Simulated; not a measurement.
# Zn6Nd2Ge3, r2SCAN: a self-consistent calculation at fixed positions

Program: an electronic-structure code (development build), plane waves with its own PAW datasets. The cell is strained, with displaced atoms. It was generated, and needn't be a real material.

## Input

Lengths are in Å, energies in eV and positions fractional. Keys for the starting density, mixing and convergence are left out.

```yaml
crystal:
  lattice:
    - [7.788703, -0.000857, -0.020001]
    - [-3.895093, 6.516438, 0.006454]
    - [-0.010688, -0.002188, 4.072118]
  atoms:
    - { symbol: Zn, position: [0.1568, 0.953408, 0.007135] }
    - { symbol: Zn, position: [0.823966, 0.821549, 0.047843] }
    - { symbol: Zn, position: [0.022742, 0.224786, 0.062612] }
    - { symbol: Nd, position: [0.302293, 0.655549, 0.94966] }
    - { symbol: Nd, position: [0.64239, 0.314795, 0.011841] }
    - { symbol: Ge, position: [0.373851, 0.003306, 0.52315] }
    - { symbol: Ge, position: [0.599347, 0.555048, 0.537752] }
    - { symbol: Ge, position: [0.996007, 0.398856, 0.501295] }
    - { symbol: Zn, position: [0.728672, 0.03851, 0.486274] }
    - { symbol: Zn, position: [0.253291, 0.223918, 0.573502] }
    - { symbol: Zn, position: [0.011404, 0.677855, 0.474744] }
kpoints:
  mp_grid: { grid: [3, 3, 5], shift: [0.0, 0.5, 0.5] }
magnetization:
  spin_polarized: false
scf:
  occupations: { method: fermi_dirac }
  lower_state_search: standard
hamiltonian:
  pseudopotentials: { kind: paw }
  xc: r2scan
basis:
  ecutwfc: 500
```

## Result

- Free energy: -47549.9494 eV per cell, -4322.7227 eV per atom (its zero depends on the PAW datasets)
- Energy extrapolated to zero smearing: -47549.5862 eV per cell
- Valence electrons: 142
- k-points at the start of the run: 23
- Spin: not polarised

Electrons near each atom are the smooth valence density's integral over a sphere (radii in Å: Zn 1.40, Nd 1.40, Ge 1.40). The spheres may overlap, only waves up to 11 Å⁻¹ are summed, and the values aren't ionic charges.

| Atom | Electrons |
|---|---|
| Zn 1 | 11.62 |
| Zn 2 | 11.32 |
| Zn 3 | 11.56 |
| Nd 4 | 11.57 |
| Nd 5 | 11.58 |
| Ge 6 | 13.30 |
| Ge 7 | 13.01 |
| Ge 8 | 13.56 |
| Zn 9 | 11.22 |
| Zn 10 | 11.41 |
| Zn 11 | 11.67 |

Long-wave Fourier components of the smooth valence density, as its integral over the cell times exp(-iG·r), in electrons:

| h k l | d, Å | Re | Im |
|---|---|---|---|
| 1 -1 0 | 6.686 | -0.77 | -8.03 |
| 1 0 0 | 6.685 | 13.6 | -5.03 |
| 0 1 0 | 6.516 | 4.00 | -5.91 |
| 0 0 1 | 4.072 | -16.0 | 1.42 |
| 2 -1 0 | 3.894 | -13.1 | 18.1 |
| 1 -2 0 | 3.794 | -10.1 | -8.83 |
| 1 1 0 | 3.793 | -4.29 | -10.1 |
| 1 0 -1 | 3.485 | -1.03 | 8.75 |
| 1 -1 -1 | 3.484 | 9.21 | 2.22 |
| 1 -1 1 | 3.472 | 14.1 | 4.61 |
| 1 0 1 | 3.470 | 16.4 | -10.7 |
| 0 1 -1 | 3.455 | 7.29 | 9.87 |
| 0 1 1 | 3.451 | 9.15 | 2.72 |
| 2 -2 0 | 3.343 | -2.90 | -7.56 |

This state isn't known to be the ground state.
